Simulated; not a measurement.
# Si4Ta4Ir4, PBE: a self-consistent calculation at fixed positions

Program: an electronic-structure code (development build), plane waves with its own PAW datasets. The cell matches entry 7222613 of the Crystallography Open Database, at 1.023 times its volume per atom.

## Input

Lengths are in Å, energies in eV and positions fractional. Keys for the starting density, mixing and convergence are left out.

```yaml
crystal:
  lattice:
    - [6.429887, 0.0, 0.0]
    - [0.0, 3.815853, 0.0]
    - [0.0, 0.0, 7.323366]
  atoms:
    - { symbol: Si, position: [0.7327, 0.25, 0.3772] }
    - { symbol: Si, position: [0.7673, 0.75, 0.8772] }
    - { symbol: Si, position: [0.2327, 0.25, 0.1228] }
    - { symbol: Si, position: [0.2673, 0.75, 0.6228] }
    - { symbol: Ta, position: [0.97618, 0.25, 0.6721] }
    - { symbol: Ta, position: [0.52382, 0.75, 0.1721] }
    - { symbol: Ta, position: [0.47618, 0.25, 0.8279] }
    - { symbol: Ta, position: [0.02382, 0.75, 0.3279] }
    - { symbol: Ir, position: [0.35459, 0.25, 0.43558] }
    - { symbol: Ir, position: [0.14541, 0.75, 0.93558] }
    - { symbol: Ir, position: [0.85459, 0.25, 0.06442] }
    - { symbol: Ir, position: [0.64541, 0.75, 0.56442] }
kpoints:
  mp_grid: { grid: [3, 5, 3], shift: [0.5, 0.5, 0.5] }
magnetization:
  spin_polarized: false
scf:
  occupations: { method: fermi_dirac }
  lower_state_search: "off"
hamiltonian:
  pseudopotentials: { kind: paw }
  xc: pbe
basis:
  ecutwfc: 420
```

## Result

- Free energy: -90023.2502 eV per cell, -7501.9375 eV per atom (its zero depends on the PAW datasets)
- Energy extrapolated to zero smearing: -90023.1932 eV per cell
- Valence electrons: 136
- k-points at the start of the run: 12
- Spin: not polarised

Electrons near each atom are the smooth valence density's integral over a sphere (radii in Å: Si 1.40, Ta 1.40, Ir 1.40). The spheres may overlap, only waves up to 11 Å⁻¹ are summed, and the values aren't ionic charges.

| Atom | Electrons |
|---|---|
| Si 1 | 4.21 |
| Si 2 | 4.21 |
| Si 3 | 4.21 |
| Si 4 | 4.21 |
| Ta 5 | 11.16 |
| Ta 6 | 11.16 |
| Ta 7 | 11.16 |
| Ta 8 | 11.16 |
| Ir 9 | 16.35 |
| Ir 10 | 16.35 |
| Ir 11 | 16.35 |
| Ir 12 | 16.35 |

Long-wave Fourier components of the smooth valence density, as its integral over the cell times exp(-iG·r), in electrons:

| h k l | d, Å | Re | Im |
|---|---|---|---|
| 1 0 1 | 4.832 | 13.3 | 0.00 |
| 1 0 -1 | 4.832 | 13.3 | 0.00 |
| 0 0 2 | 3.662 | 14.9 | 0.00 |
| 0 1 1 | 3.384 | 4.65 | 0.00 |
| 0 1 -1 | 3.384 | -4.65 | 0.00 |
| 2 0 0 | 3.215 | 11.0 | 0.00 |
| 1 0 2 | 3.182 | 22.5 | 0.00 |
| 1 0 -2 | 3.182 | -22.5 | 0.00 |
| 1 1 1 | 2.995 | 24.0 | 0.00 |
| 1 1 -1 | 2.995 | 24.0 | 0.00 |
| 1 -1 1 | 2.995 | -24.0 | 0.00 |
| 1 -1 -1 | 2.995 | -24.0 | 0.00 |
| 2 0 1 | 2.944 | 7.69 | 0.00 |
| 2 0 -1 | 2.944 | -7.69 | 0.00 |

This state isn't known to be the ground state.
